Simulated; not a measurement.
# In6Li2, PBE: a self-consistent calculation at fixed positions

Program: an electronic-structure code (development build), plane waves with its own PAW datasets. The cell is a known structure type with other elements put in, at an estimated volume. It was generated, and needn't be a real material.

## Input

Lengths are in Å, energies in eV and positions fractional. Keys for the starting density, mixing and convergence are left out.

```yaml
crystal:
  lattice:
    - [3.512899, 5.174393, 0.0]
    - [3.512899, -5.174393, 0.0]
    - [0.0, 0.0, -4.69469]
  atoms:
    - { symbol: In, position: [0.3079, 0.1179, 0.75] }
    - { symbol: In, position: [0.6921, 0.8821, 0.25] }
    - { symbol: In, position: [0.1179, 0.3079, 0.25] }
    - { symbol: In, position: [0.8821, 0.6921, 0.75] }
    - { symbol: Li, position: [0.3679, 0.6321, 0.75] }
    - { symbol: Li, position: [0.6321, 0.3679, 0.25] }
    - { symbol: In, position: [0.8249, 0.1751, 0.75] }
    - { symbol: In, position: [0.1751, 0.8249, 0.25] }
kpoints:
  mp_grid: { grid: [3, 3, 4], shift: [0.0, 0.0, 0.5] }
magnetization:
  spin_polarized: false
scf:
  occupations: { method: fermi_dirac }
  lower_state_search: "off"
hamiltonian:
  pseudopotentials: { kind: paw }
  xc: pbe
basis:
  ecutwfc: 420
```

## Result

- Free energy: -33996.5370 eV per cell, -4249.5671 eV per atom (its zero depends on the PAW datasets)
- Energy extrapolated to zero smearing: -33996.4826 eV per cell
- Valence electrons: 84
- k-points at the start of the run: 8
- Spin: not polarised

Electrons near each atom are the smooth valence density's integral over a sphere (radii in Å: In 1.40, Li 1.40). The spheres may overlap, only waves up to 11 Å⁻¹ are summed, and the values aren't ionic charges.

| Atom | Electrons |
|---|---|
| In 1 | 11.55 |
| In 2 | 11.55 |
| In 3 | 11.55 |
| In 4 | 11.55 |
| Li 5 | 2.55 |
| Li 6 | 2.55 |
| In 7 | 11.57 |
| In 8 | 11.57 |

Long-wave Fourier components of the smooth valence density, as its integral over the cell times exp(-iG·r), in electrons:

| h k l | d, Å | Re | Im |
|---|---|---|---|
| 0 1 0 | 5.813 | 15.0 | 0.00 |
| 1 0 0 | 5.813 | 15.0 | 0.00 |
| 1 -1 0 | 5.174 | 2.69 | 0.00 |
| 0 1 1 | 3.652 | 8.15 | 0.00 |
| 0 1 -1 | 3.652 | -8.15 | 0.00 |
| 1 0 1 | 3.652 | -8.15 | 0.00 |
| 1 0 -1 | 3.652 | 8.15 | 0.00 |
| 1 1 0 | 3.513 | -9.57 | 0.00 |
| 1 -1 1 | 3.477 | 14.0 | 0.00 |
| 1 -1 -1 | 3.477 | -14.0 | 0.00 |
| 1 -2 0 | 3.096 | -14.0 | 0.00 |
| 2 -1 0 | 3.096 | -14.0 | 0.00 |
| 0 2 0 | 2.906 | -18.6 | 0.00 |
| 2 0 0 | 2.906 | -18.6 | 0.00 |

This state isn't known to be the ground state.
